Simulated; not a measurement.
# TiC4Rb2, ωPBEh: a self-consistent calculation at fixed positions

Program: an electronic-structure code (development build), plane waves with its own PAW datasets. The cell is a crystal's, with a point defect. It was generated, and needn't be a real material.

## Input

Lengths are in Å, energies in eV and positions fractional. Keys for the starting density, mixing and convergence are left out.

```yaml
crystal:
  lattice:
    - [5.083935, 0.054632, -0.016833]
    - [0.054632, 5.087654, -0.012033]
    - [-0.028309, -0.020237, 8.56879]
  atoms:
    - { symbol: Ti, position: [0.496943, 0.505118, 0.491467] }
    - { symbol: C, position: [0.125953, 0.493222, 0.49957] }
    - { symbol: C, position: [0.503065, 0.122633, 0.997316] }
    - { symbol: C, position: [0.876513, 0.500352, 0.501424] }
    - { symbol: C, position: [0.494093, 0.876062, 0.002176] }
    - { symbol: Rb, position: [0.000268, 0.00293, 0.246992] }
    - { symbol: Rb, position: [0.001929, 0.003368, 0.748501] }
kpoints:
  mp_grid: { grid: [2, 2, 1], shift: [0, 0, 0] }
magnetization:
  spin_polarized: false
scf:
  occupations: { method: fermi_dirac }
hamiltonian:
  pseudopotentials: { kind: paw }
  xc: wpbeh
total_charge: 2
basis:
  ecutwfc: 420
```

## Result

The hybrid ran on the mesh above. Its free energy and density were then corrected to a 4×4×2 mesh, by adding the change that a PBE run showed between the two meshes.

- Free energy: -10037.0147 eV per cell, -1433.8592 eV per atom (its zero depends on the PAW datasets)
- Valence electrons: 44
- k-points at the start of the run: 4
- Spin: not polarised

Electrons near each atom are the smooth valence density's integral over a sphere (radii in Å: Ti 1.40, C 1.06, Rb 1.40). The spheres may overlap, only waves up to 11 Å⁻¹ are summed, and the values aren't ionic charges.

| Atom | Electrons |
|---|---|
| Ti 1 | 10.90 |
| C 2 | 4.30 |
| C 3 | 3.87 |
| C 4 | 4.25 |
| C 5 | 3.87 |
| Rb 6 | 7.41 |
| Rb 7 | 7.41 |

Long-wave Fourier components of the smooth valence density, as its integral over the cell times exp(-iG·r), in electrons:

| h k l | d, Å | Re | Im |
|---|---|---|---|
| 0 0 1 | 8.569 | -10.5 | -0.52 |
| 0 1 0 | 5.087 | 1.61 | -0.08 |
| 1 0 0 | 5.083 | 2.15 | -0.37 |
| 1 0 -1 | 4.384 | -2.02 | -0.30 |
| 0 1 -1 | 4.383 | 19.8 | -0.59 |
| 0 1 1 | 4.365 | 19.9 | 0.32 |
| 1 0 1 | 4.359 | -1.97 | 0.60 |
| 0 0 2 | 4.284 | 9.54 | 0.58 |
| 1 1 0 | 3.635 | 10.4 | -0.45 |
| 1 -1 0 | 3.558 | 10.3 | 0.61 |
| 1 1 -1 | 3.356 | -7.57 | 0.49 |
| 1 1 1 | 3.337 | -7.48 | -0.34 |
| 1 -1 -1 | 3.287 | -7.93 | -0.10 |
| 1 0 -2 | 3.287 | -18.2 | 0.92 |

This state isn't known to be the ground state.
